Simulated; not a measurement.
# Pu2Pt4, r2SCAN: a self-consistent calculation at fixed positions

Program: an electronic-structure code (development build), plane waves with its own PAW datasets. The cell matches entry 4343604 of the Crystallography Open Database, at 1.030 times its volume per atom.

## Input

Lengths are in Å, energies in eV and positions fractional. Keys for the starting density, mixing and convergence are left out.

```yaml
crystal:
  lattice:
    - [0.0, 3.8536564, 3.8536564]
    - [3.8536564, 0.0, 3.8536564]
    - [3.8536564, 3.8536564, 0.0]
  atoms:
    - { symbol: Pu, position: [0.0, 0.0, 0.0] }
    - { symbol: Pu, position: [0.25, 0.25, 0.25] }
    - { symbol: Pt, position: [0.625, 0.625, 0.625] }
    - { symbol: Pt, position: [0.125, 0.625, 0.625] }
    - { symbol: Pt, position: [0.625, 0.625, 0.125] }
    - { symbol: Pt, position: [0.625, 0.125, 0.625] }
kpoints:
  mp_grid: { grid: [4, 4, 4], shift: [0.0, 0.0, 0.0] }
magnetization:
  spin_polarized: true
scf:
  occupations: { method: fermi_dirac, width: 0.1355 }
hamiltonian:
  pseudopotentials: { kind: paw }
  xc: r2scan
basis:
  ecutwfc: 500
```

## Result

- Free energy: -80310.5320 eV per cell, -13385.0887 eV per atom (its zero depends on the PAW datasets)
- Energy extrapolated to zero smearing: -80310.3126 eV per cell
- Valence electrons: 104
- k-points at the start of the run: 36 (the crystal's symmetry wasn't imposed)
- Spin: collinear
- Total spin moment of the cell: about 10.9 μB

Electrons near each atom are the smooth valence density's integral over a sphere (radii in Å: Pu 1.40, Pt 1.40). The spheres may overlap, only waves up to 11 Å⁻¹ are summed, and the values aren't ionic charges. The spin moments are the program's own, from other spheres that don't overlap.

| Atom | Electrons | Spin moment, μB |
|---|---|---|
| Pu 1 | 13.29 | 5.13 |
| Pu 2 | 13.29 | 5.13 |
| Pt 3 | 17.15 | -0.06 |
| Pt 4 | 17.15 | -0.06 |
| Pt 5 | 17.15 | -0.06 |
| Pt 6 | 17.15 | -0.06 |

Long-wave Fourier components of the smooth valence density, as the integral over the cell of the density times exp(-iG·r), in electrons:

| h k l | d, Å | Re | Im |
|---|---|---|---|
| 0 0 1 | 4.450 | -9.15 | 9.15 |
| 0 1 0 | 4.450 | -9.15 | 9.15 |
| 1 0 0 | 4.450 | -9.14 | 9.14 |
| 1 1 1 | 4.450 | -9.14 | -9.14 |
| 0 1 1 | 3.854 | 0.00 | 0.02 |
| 0 1 -1 | 2.725 | 12.8 | 0.00 |
| 1 0 -1 | 2.725 | 12.9 | 0.00 |
| 1 1 2 | 2.725 | 12.9 | 0.00 |
| 1 2 1 | 2.725 | 12.9 | 0.00 |
| 1 -1 0 | 2.725 | 12.9 | 0.00 |
| 2 1 1 | 2.725 | 13.0 | 0.00 |
| 0 1 2 | 2.324 | 16.4 | 16.4 |
| 0 2 1 | 2.324 | 16.4 | 16.4 |
| 1 0 2 | 2.324 | 16.4 | 16.4 |

This state isn't known to be the ground state. An open f shell has many self-consistent states, and a run often ends in a higher one.
